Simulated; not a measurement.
# Ga2Se4Cd, r2SCAN: a self-consistent calculation at fixed positions

Program: an electronic-structure code (development build), plane waves with its own PAW datasets. The cell is strained, with displaced atoms. It was generated, and needn't be a real material.

## Input

Lengths are in Å, energies in eV and positions fractional. Keys for the starting density, mixing and convergence are left out.

```yaml
crystal:
  lattice:
    - [-0.101102, 5.422907, -0.066634]
    - [5.453735, -0.101102, 0.100703]
    - [2.578906, 2.725359, -5.275162]
  atoms:
    - { symbol: Ga, position: [0.739307, 0.237265, 0.504042] }
    - { symbol: Se, position: [0.37912, 0.45476, 0.712493] }
    - { symbol: Se, position: [0.558683, 0.073474, 0.298781] }
    - { symbol: Se, position: [0.910019, 0.862269, 0.708525] }
    - { symbol: Se, position: [0.149965, 0.614184, 0.284312] }
    - { symbol: Ga, position: [0.49129, 0.485129, 0.010791] }
    - { symbol: Cd, position: [0.004402, 0.016259, 0.987921] }
kpoints:
  mp_grid: { grid: [4, 4, 4], shift: [0.5, 0.0, 0.0] }
magnetization:
  spin_polarized: false
scf:
  occupations: { method: fermi_dirac, width: 0.0303 }
  lower_state_search: "off"
hamiltonian:
  pseudopotentials: { kind: paw }
  xc: r2scan
basis:
  ecutwfc: 500
```

## Result

- Free energy: -37765.4875 eV per cell, -5395.0696 eV per atom (its zero depends on the PAW datasets)
- Energy extrapolated to zero smearing: -37765.4875 eV per cell
- Valence electrons: 110
- k-points at the start of the run: 32
- Spin: not polarised

Electrons near each atom are the smooth valence density's integral over a sphere (radii in Å: Ga 1.40, Se 1.40, Cd 1.40). The spheres may overlap, only waves up to 11 Å⁻¹ are summed, and the values aren't ionic charges.

| Atom | Electrons |
|---|---|
| Ga 1 | 12.18 |
| Se 2 | 15.19 |
| Se 3 | 15.20 |
| Se 4 | 15.19 |
| Se 5 | 15.18 |
| Ga 6 | 12.30 |
| Cd 7 | 18.91 |

Long-wave Fourier components of the smooth valence density, as the integral over the cell of the density times exp(-iG·r), in electrons:

| h k l | d, Å | Re | Im |
|---|---|---|---|
| 0 0 1 | 5.288 | 3.17 | 0.95 |
| 0 1 0 | 4.916 | 4.39 | -4.23 |
| 1 0 1 | 4.869 | 3.75 | -3.01 |
| 1 0 0 | 4.778 | 2.09 | 1.67 |
| 0 1 1 | 4.774 | 1.21 | 2.58 |
| 1 -1 0 | 3.914 | 13.9 | 4.59 |
| 1 1 1 | 3.774 | 14.2 | 2.32 |
| 1 -1 1 | 3.213 | 32.9 | 42.3 |
| 1 1 0 | 3.085 | 32.4 | 40.9 |
| 1 -1 -1 | 3.083 | 33.0 | -41.2 |
| 1 1 2 | 3.059 | 31.3 | -40.6 |
| 0 1 -1 | 3.010 | 5.50 | 8.22 |
| 1 0 2 | 2.987 | 6.69 | 13.5 |
| 1 0 -1 | 2.924 | 9.45 | -14.9 |

This state isn't known to be the ground state.
